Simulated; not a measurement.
# Cs2O4H5, a composed functional: a self-consistent calculation at fixed positions

Program: an electronic-structure code (development build), plane waves with its own PAW datasets. The cell is a crystal's, with a point defect. It was generated, and needn't be a real material.

## Input

Lengths are in Å, energies in eV and positions fractional. Keys for the starting density, mixing and convergence are left out.

```yaml
crystal:
  lattice:
    - [-0.055433, 4.423928, -0.02421]
    - [4.457695, -0.055433, -0.025768]
    - [2.246614, 2.226981, -8.053579]
  atoms:
    - { symbol: Cs, position: [0.851618, 0.164501, 0.752162] }
    - { symbol: Cs, position: [0.096899, 0.853946, 0.263103] }
    - { symbol: O, position: [0.726314, 0.469105, 0.087595] }
    - { symbol: O, position: [0.457325, 0.660962, 0.598607] }
    - { symbol: O, position: [0.34496, 0.525246, 0.903105] }
    - { symbol: O, position: [0.53665, 0.253568, 0.419125] }
    - { symbol: H, position: [0.632626, 0.346237, 0.243709] }
    - { symbol: H, position: [0.354847, 0.620705, 0.772459] }
    - { symbol: H, position: [0.515709, 0.503193, 0.004825] }
    - { symbol: H, position: [0.524004, 0.994166, 0.475887] }
    - { symbol: H, position: [0.016567, 0.530836, 0.990151] }
kpoints:
  mp_grid: { grid: [4, 4, 3], shift: [0.5, 0.5, 0.5] }
magnetization:
  spin_polarized: false
scf:
  occupations: { method: fermi_dirac }
  lower_state_search: "off"
hamiltonian:
  pseudopotentials: { kind: paw }
  xc: { exchange: r2scan, correlation: pbe }
basis:
  ecutwfc: 500
```

## Result

- Free energy: -13724.2578 eV per cell, -1247.6598 eV per atom (its zero depends on the PAW datasets)
- Energy extrapolated to zero smearing: -13724.1697 eV per cell
- Valence electrons: 47
- k-points at the start of the run: 24
- Spin: not polarised

Electrons near each atom are the smooth valence density's integral over a sphere (radii in Å: Cs 1.40, O 0.95, H 0.66). The spheres may overlap, only waves up to 11 Å⁻¹ are summed, and the values aren't ionic charges.

| Atom | Electrons |
|---|---|
| Cs 1 | 6.70 |
| Cs 2 | 6.69 |
| O 3 | 5.74 |
| O 4 | 5.48 |
| O 5 | 5.81 |
| O 6 | 5.66 |
| H 7 | 0.64 |
| H 8 | 0.85 |
| H 9 | 0.67 |
| H 10 | 0.77 |
| H 11 | 0.58 |

Long-wave Fourier components of the smooth valence density, as its integral over the cell times exp(-iG·r), in electrons:

| h k l | d, Å | Re | Im |
|---|---|---|---|
| 0 0 1 | 8.028 | 0.33 | 0.78 |
| 0 1 1 | 4.307 | -7.57 | -1.98 |
| 0 1 0 | 4.281 | -9.38 | -1.32 |
| 1 0 1 | 4.276 | 6.78 | -1.56 |
| 1 0 0 | 4.252 | -8.61 | 1.92 |
| 0 0 2 | 4.014 | 0.08 | 1.05 |
| 0 1 2 | 3.444 | -2.83 | 1.72 |
| 1 0 2 | 3.428 | -4.07 | -1.03 |
| 0 1 -1 | 3.405 | -7.33 | 2.86 |
| 1 0 -1 | 3.391 | 3.44 | 3.22 |
| 1 -1 0 | 3.179 | 0.34 | -0.77 |
| 1 1 1 | 3.101 | 1.61 | 0.20 |
| 1 -1 -1 | 2.956 | 17.4 | -1.22 |
| 1 -1 1 | 2.955 | -14.2 | 1.35 |

This state isn't known to be the ground state.
